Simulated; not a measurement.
# TeCl3, PBE: a self-consistent calculation at fixed positions

Program: an electronic-structure code (development build), plane waves with its own PAW datasets. The system is an isolated atom, molecule or cluster in a periodic box.

## Input

Lengths are in Å, energies in eV and positions fractional. Keys for the starting density, mixing and convergence are left out.

```yaml
crystal:
  lattice:
    - [11.15522, 0.0, 0.0]
    - [0.0, 11.15522, 0.0]
    - [0.0, 0.0, 11.15522]
  atoms:
    - { symbol: Te, position: [0.5, 0.5, 0.5], spin: 1.0 }
    - { symbol: Cl, position: [0.684833229, 0.5, 0.575932598] }
    - { symbol: Cl, position: [0.407583385, 0.660070272, 0.575932598] }
    - { symbol: Cl, position: [0.407583385, 0.339929728, 0.575932598] }
kpoints:
  mp_grid: { grid: [1, 1, 1], shift: [0.0, 0.0, 0.0] }
magnetization:
  spin_polarized: true
scf:
  occupations: { method: gaussian, width: 0.0326 }
hamiltonian:
  pseudopotentials: { kind: paw }
  xc: pbe
basis:
  ecutwfc: 420
```

## Result

- Free energy: -10218.4170 eV per cell, -2554.6042 eV per atom (its zero depends on the PAW datasets)
- Energy extrapolated to zero smearing: -10218.4170 eV per cell
- Valence electrons: 37
- k-points at the start of the run: 1
- Spin: collinear
- Total spin moment of the cell: about 1.0 μB

Electrons near each atom are the smooth valence density's integral over a sphere (radii in Å: Te 1.40, Cl 1.28). The spheres may overlap, only waves up to 11 Å⁻¹ are summed, and the values aren't ionic charges. The spin moments are the program's own, from other spheres that don't overlap.

| Atom | Electrons | Spin moment, μB |
|---|---|---|
| Te 1 | 14.36 | 0.18 |
| Cl 2 | 6.28 | 0.11 |
| Cl 3 | 6.28 | 0.11 |
| Cl 4 | 6.28 | 0.11 |

Long-wave Fourier components of the smooth valence density, as its integral over the cell times exp(-iG·r), in electrons:

| h k l | d, Å | Re | Im |
|---|---|---|---|
| 0 0 1 | 11.155 | -32.9 | 9.28 |
| 0 1 0 | 11.155 | -28.9 | 0.00 |
| 1 0 0 | 11.155 | -28.9 | -1.21 |
| 0 1 1 | 7.888 | 26.0 | -6.09 |
| 0 1 -1 | 7.888 | 26.0 | 6.09 |
| 1 0 1 | 7.888 | 26.5 | -5.06 |
| 1 0 -1 | 7.888 | 25.5 | 7.11 |
| 1 1 0 | 7.888 | 22.6 | -2.11 |
| 1 -1 0 | 7.888 | 22.6 | -2.11 |
| 1 1 1 | 6.441 | -19.7 | 5.40 |
| 1 1 -1 | 6.441 | -21.5 | -1.84 |
| 1 -1 1 | 6.441 | -19.7 | 5.40 |
| 1 -1 -1 | 6.441 | -21.5 | -1.84 |
| 0 0 2 | 5.578 | 23.1 | -14.1 |

This state isn't known to be the ground state.
